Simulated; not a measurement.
# RbCd4P3, r2SCAN: a self-consistent calculation at fixed positions

Program: an electronic-structure code (development build), plane waves with its own PAW datasets. The cell is a known structure type with other elements put in, at an estimated volume. It was generated, and needn't be a real material.

## Input

Lengths are in Å, energies in eV and positions fractional. Keys for the starting density, mixing and convergence are left out.

```yaml
crystal:
  lattice:
    - [4.436882, 0.0, 0.0]
    - [-2.218441, 3.842456, 0.0]
    - [-2.218441, 1.280819, 12.209883]
  atoms:
    - { symbol: Rb, position: [0.5, 0.5, 0.5] }
    - { symbol: Cd, position: [0.08647, 0.91353, 0.25941] }
    - { symbol: Cd, position: [0.91353, 0.08647, 0.74059] }
    - { symbol: Cd, position: [0.30242, 0.69758, 0.90726] }
    - { symbol: Cd, position: [0.69758, 0.30242, 0.09274] }
    - { symbol: P, position: [0.231, 0.769, 0.693] }
    - { symbol: P, position: [0.769, 0.231, 0.307] }
    - { symbol: P, position: [0.0, 0.0, 0.0] }
kpoints:
  mp_grid: { grid: [5, 5, 2], shift: [0.5, 0.5, 0.0] }
magnetization:
  spin_polarized: false
scf:
  occupations: { method: fermi_dirac }
  lower_state_search: "off"
hamiltonian:
  pseudopotentials: { kind: paw }
  xc: r2scan
basis:
  ecutwfc: 500
```

## Result

- Free energy: -38630.5624 eV per cell, -4828.8203 eV per atom (its zero depends on the PAW datasets)
- Energy extrapolated to zero smearing: -38630.5615 eV per cell
- Valence electrons: 104
- k-points at the start of the run: 18
- Spin: not polarised

Electrons near each atom are the smooth valence density's integral over a sphere (radii in Å: Rb 1.40, Cd 1.40, P 1.39). The spheres may overlap, only waves up to 11 Å⁻¹ are summed, and the values aren't ionic charges.

| Atom | Electrons |
|---|---|
| Rb 1 | 7.48 |
| Cd 2 | 18.73 |
| Cd 3 | 18.73 |
| Cd 4 | 18.67 |
| Cd 5 | 18.67 |
| P 6 | 4.46 |
| P 7 | 4.46 |
| P 8 | 4.39 |

Long-wave Fourier components of the smooth valence density, as its integral over the cell times exp(-iG·r), in electrons:

| h k l | d, Å | Re | Im |
|---|---|---|---|
| 0 0 1 | 12.210 | 23.1 | 0.00 |
| 0 0 2 | 6.105 | -16.5 | 0.00 |
| 0 0 3 | 4.070 | 2.67 | 0.00 |
| 0 1 0 | 3.821 | 14.4 | 0.00 |
| 1 0 0 | 3.821 | 14.4 | 0.00 |
| 1 -1 -1 | 3.821 | 14.4 | 0.00 |
| 0 1 1 | 3.761 | -7.18 | 0.00 |
| 1 0 -1 | 3.761 | -7.18 | 0.00 |
| 1 -1 0 | 3.761 | -7.18 | 0.00 |
| 0 1 -1 | 3.543 | 2.55 | 0.00 |
| 1 0 1 | 3.543 | 2.55 | 0.00 |
| 1 -1 -2 | 3.543 | 2.55 | 0.00 |
| 0 1 2 | 3.403 | -55.3 | 0.00 |
| 1 0 -2 | 3.403 | -55.3 | 0.00 |

This state isn't known to be the ground state.
